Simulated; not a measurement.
# IrY, r2SCAN: a self-consistent calculation at fixed positions

Program: an electronic-structure code (development build), plane waves with its own PAW datasets. The cell is a known structure type with other elements put in, at an estimated volume. It was generated, and needn't be a real material.

## Input

Lengths are in Å, energies in eV and positions fractional. Keys for the starting density, mixing and convergence are left out.

```yaml
crystal:
  lattice:
    - [1.55150107, 2.68727768, 0.0]
    - [-1.55150107, 2.68727768, 0.0]
    - [0.0, 0.0, 5.15035103]
  atoms:
    - { symbol: Ir, position: [0.0, 0.0, 0.0] }
    - { symbol: "Y", position: [0.3333, 0.3334, 0.5] }
kpoints:
  mp_grid: { grid: [7, 7, 4], shift: [0.0, 0.0, 0.0] }
magnetization:
  spin_polarized: false
scf:
  occupations: { method: tetrahedron }
  lower_state_search: "off"
hamiltonian:
  pseudopotentials: { kind: paw }
  xc: r2scan
basis:
  ecutwfc: 500
```

## Result

- Free energy: -15808.1182 eV per cell, -7904.0591 eV per atom (its zero depends on the PAW datasets)
- Valence electrons: 28
- k-points at the start of the run: 48
- Spin: not polarised

Electrons near each atom are the smooth valence density's integral over a sphere (radii in Å: Ir 1.40, Y 1.40). The spheres may overlap, only waves up to 11 Å⁻¹ are summed, and the values aren't ionic charges.

| Atom | Electrons |
|---|---|
| Ir 1 | 15.66 |
| Y 2 | 9.07 |

Long-wave Fourier components of the smooth valence density, as the integral over the cell of the density times exp(-iG·r), in electrons:

| h k l | d, Å | Re | Im |
|---|---|---|---|
| 0 0 1 | 5.150 | 5.90 | 0.00 |
| 0 1 0 | 2.687 | 6.61 | -3.97 |
| 1 0 0 | 2.687 | 6.61 | -3.98 |
| 1 1 0 | 2.687 | 6.61 | 3.98 |
| 0 0 2 | 2.575 | 12.6 | 0.00 |
| 0 1 1 | 2.382 | 9.41 | 3.36 |
| 0 1 -1 | 2.382 | 9.41 | 3.36 |
| 1 0 1 | 2.382 | 9.41 | 3.36 |
| 1 0 -1 | 2.382 | 9.41 | 3.36 |
| 1 1 1 | 2.382 | 9.41 | -3.36 |
| 1 1 -1 | 2.382 | 9.41 | -3.36 |
| 0 1 2 | 1.859 | 3.70 | -2.14 |
| 0 1 -2 | 1.859 | 3.70 | -2.14 |
| 1 0 2 | 1.859 | 3.70 | -2.14 |

This state isn't known to be the ground state.
